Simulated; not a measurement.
# Te3Si2Al2, a composed functional: a self-consistent calculation at fixed positions

Program: an electronic-structure code (development build), plane waves with its own PAW datasets. The cell is a known structure type with other elements put in, at an estimated volume. It was generated, and needn't be a real material.

## Input

Lengths are in Å, energies in eV and positions fractional. Keys for the starting density, mixing and convergence are left out.

```yaml
crystal:
  lattice:
    - [0.0, 0.0, 4.975122]
    - [4.116397, 0.0, 0.0]
    - [2.058198, 9.5811, -2.487561]
  atoms:
    - { symbol: Te, position: [0.0, 0.5, 0.0] }
    - { symbol: Si, position: [0.3665, 0.6335, 0.733] }
    - { symbol: Si, position: [0.6335, 0.3665, 0.267] }
    - { symbol: Al, position: [0.4357, 0.0643, 0.8714] }
    - { symbol: Al, position: [0.5643, 0.9357, 0.1286] }
    - { symbol: Te, position: [0.185, 0.815, 0.37] }
    - { symbol: Te, position: [0.815, 0.185, 0.63] }
kpoints:
  mp_grid: { grid: [4, 5, 2], shift: [0.0, 0.0, 0.5] }
magnetization:
  spin_polarized: false
scf:
  occupations: { method: fermi_dirac }
  lower_state_search: "off"
hamiltonian:
  pseudopotentials: { kind: paw }
  xc:
    exchange: { pbe: { weight: 1.0, kappa: 1.268, mu: 0.1204 } }
    correlation: { pbe: { weight: 1.0, beta: 0.0814 } }
basis:
  ecutwfc: 420
```

## Result

- Free energy: -22931.4915 eV per cell, -3275.9274 eV per atom (its zero depends on the PAW datasets)
- Energy extrapolated to zero smearing: -22931.4204 eV per cell
- Valence electrons: 62
- k-points at the start of the run: 20
- Spin: not polarised

Electrons near each atom are the smooth valence density's integral over a sphere (radii in Å: Te 1.40, Si 1.40, Al 1.40). The spheres may overlap, only waves up to 11 Å⁻¹ are summed, and the values aren't ionic charges.

| Atom | Electrons |
|---|---|
| Te 1 | 13.87 |
| Si 2 | 2.90 |
| Si 3 | 2.90 |
| Al 4 | 2.02 |
| Al 5 | 2.02 |
| Te 6 | 13.83 |
| Te 7 | 13.83 |

Long-wave Fourier components of the smooth valence density, as its integral over the cell times exp(-iG·r), in electrons:

| h k l | d, Å | Re | Im |
|---|---|---|---|
| 0 0 1 | 9.581 | -2.79 | 0.00 |
| 1 0 0 | 4.816 | 16.7 | 0.00 |
| 1 0 -1 | 4.816 | 16.7 | 0.00 |
| 0 0 2 | 4.791 | 6.33 | 0.00 |
| 0 1 0 | 4.025 | -2.82 | 0.00 |
| 0 1 1 | 4.025 | -2.82 | 0.00 |
| 1 0 1 | 3.925 | -7.88 | 0.00 |
| 1 0 -2 | 3.925 | -7.89 | 0.00 |
| 0 1 2 | 3.460 | -27.3 | 0.00 |
| 0 1 -1 | 3.460 | -27.4 | 0.00 |
| 0 0 3 | 3.194 | 24.7 | 0.00 |
| 1 1 0 | 3.171 | 10.8 | 0.00 |
| 1 -1 -1 | 3.171 | 10.8 | 0.00 |
| 1 0 2 | 3.036 | 27.7 | 0.00 |

This state isn't known to be the ground state.
